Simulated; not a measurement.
# Sn2Zn2, HSE06: a self-consistent calculation at fixed positions

Program: an electronic-structure code (development build), plane waves with its own PAW datasets. The cell is a known structure type with other elements put in, then strained and with its atoms displaced. It was generated, and needn't be a real material.

## Input

Lengths are in Å, energies in eV and positions fractional. Keys for the starting density, mixing and convergence are left out.

```yaml
crystal:
  lattice:
    - [3.988668, 0.037047, -0.060545]
    - [-1.96225, 3.497589, 0.018201]
    - [-0.083965, -0.019332, 5.439676]
  atoms:
    - { symbol: Sn, position: [0.385205, 0.735, 0.269573] }
    - { symbol: Sn, position: [0.672266, 0.319366, 0.768954] }
    - { symbol: Zn, position: [0.992471, 0.008009, 0.987647] }
    - { symbol: Zn, position: [0.988028, 0.033894, 0.532364] }
kpoints:
  mp_grid: { grid: [3, 3, 2], shift: [0, 0, 0] }
magnetization:
  spin_polarized: false
scf:
  occupations: { method: cold, width: 0.037 }
hamiltonian:
  pseudopotentials: { kind: paw }
  xc: hse06
basis:
  ecutwfc: 420
```

## Result

The hybrid ran on the mesh above. Its free energy and density were then corrected to a 5×5×4 mesh, by adding the change that a PBE run showed between the two meshes.

- Free energy: -18693.0713 eV per cell, -4673.2678 eV per atom (its zero depends on the PAW datasets)
- Valence electrons: 52
- k-points at the start of the run: 10
- Spin: not polarised

Electrons near each atom are the smooth valence density's integral over a sphere (radii in Å: Sn 1.40, Zn 1.40). The spheres may overlap, only waves up to 11 Å⁻¹ are summed, and the values aren't ionic charges.

| Atom | Electrons |
|---|---|
| Sn 1 | 12.32 |
| Sn 2 | 12.47 |
| Zn 3 | 11.59 |
| Zn 4 | 11.61 |

Long-wave Fourier components of the smooth valence density, as its integral over the cell times exp(-iG·r), in electrons:

| h k l | d, Å | Re | Im |
|---|---|---|---|
| 0 0 1 | 5.438 | 0.14 | 2.95 |
| 0 1 0 | 3.516 | 13.3 | -1.56 |
| 1 0 0 | 3.495 | 7.02 | 3.19 |
| 1 -1 0 | 3.441 | 6.92 | 3.56 |
| 1 0 -1 | 2.981 | 13.0 | -3.33 |
| 0 1 -1 | 2.961 | -15.6 | -0.23 |
| 0 1 1 | 2.943 | 15.5 | -0.82 |
| 1 -1 -1 | 2.939 | -11.7 | -5.22 |
| 1 0 1 | 2.901 | -11.8 | 5.75 |
| 1 -1 1 | 2.878 | 12.4 | -0.91 |
| 0 0 2 | 2.719 | 0.70 | 1.68 |
| 1 0 -2 | 2.178 | 20.0 | 2.88 |
| 1 -1 -2 | 2.158 | 18.6 | 5.52 |
| 0 1 -2 | 2.158 | 16.3 | 0.14 |

This state isn't known to be the ground state.
